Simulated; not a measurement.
# Li2Er2O4, RPBE: a self-consistent calculation at fixed positions

Program: an electronic-structure code (development build), plane waves with its own PAW datasets. The cell is strained, with displaced atoms. It was generated, and needn't be a real material.

## Input

Lengths are in Å, energies in eV and positions fractional. Keys for the starting density, mixing and convergence are left out.

```yaml
crystal:
  lattice:
    - [-0.014282, 4.440318, -0.014631]
    - [4.393499, -0.014282, -0.028979]
    - [2.223045, 2.2299, -5.138548]
  atoms:
    - { symbol: Li, position: [0.524995, 0.477243, 0.993989] }
    - { symbol: Li, position: [0.23122, 0.731203, 0.543499] }
    - { symbol: Er, position: [0.001355, 0.997958, 0.008407] }
    - { symbol: Er, position: [0.724458, 0.26537, 0.501096] }
    - { symbol: O, position: [0.199963, 0.197899, 0.563464] }
    - { symbol: O, position: [0.97661, 0.449004, 0.040968] }
    - { symbol: O, position: [0.548897, 0.059439, 0.940192] }
    - { symbol: O, position: [0.77631, 0.784583, 0.444744] }
kpoints:
  mp_grid: { grid: [5, 5, 4], shift: [0.0, 0.0, 0.0] }
magnetization:
  spin_polarized: false
scf:
  occupations: { method: fermi_dirac }
  lower_state_search: "off"
hamiltonian:
  pseudopotentials: { kind: paw }
  xc: rpbe
basis:
  ecutwfc: 420
```

## Result

- Free energy: -26893.3489 eV per cell, -3361.6686 eV per atom (its zero depends on the PAW datasets)
- Energy extrapolated to zero smearing: -26892.8383 eV per cell
- Valence electrons: 74
- k-points at the start of the run: 51
- Spin: not polarised

Electrons near each atom are the smooth valence density's integral over a sphere (radii in Å: Li 1.40, Er 1.40, O 0.95). The spheres may overlap, only waves up to 11 Å⁻¹ are summed, and the values aren't ionic charges.

| Atom | Electrons |
|---|---|
| Li 1 | 2.95 |
| Li 2 | 2.81 |
| Er 3 | 20.34 |
| Er 4 | 20.25 |
| O 5 | 5.69 |
| O 6 | 5.71 |
| O 7 | 5.70 |
| O 8 | 5.70 |

Long-wave Fourier components of the smooth valence density, as its integral over the cell times exp(-iG·r), in electrons:

| h k l | d, Å | Re | Im |
|---|---|---|---|
| 0 0 1 | 5.116 | 0.26 | 0.79 |
| 1 0 1 | 4.083 | 19.2 | -16.4 |
| 1 0 0 | 4.063 | 15.2 | 17.5 |
| 0 1 1 | 4.056 | 17.4 | 13.4 |
| 0 1 0 | 4.018 | 15.7 | -18.3 |
| 1 -1 0 | 3.133 | 0.47 | -4.05 |
| 1 1 1 | 3.113 | 0.18 | -0.03 |
| 1 0 2 | 2.714 | 4.95 | 6.94 |
| 0 1 2 | 2.712 | 6.90 | -11.1 |
| 1 0 -1 | 2.696 | 9.08 | -6.88 |
| 1 -1 -1 | 2.678 | 13.6 | 4.37 |
| 0 1 -1 | 2.677 | 8.03 | 6.87 |
| 1 1 2 | 2.676 | 13.6 | -1.84 |
| 1 -1 1 | 2.666 | 14.4 | 1.39 |

This state isn't known to be the ground state.
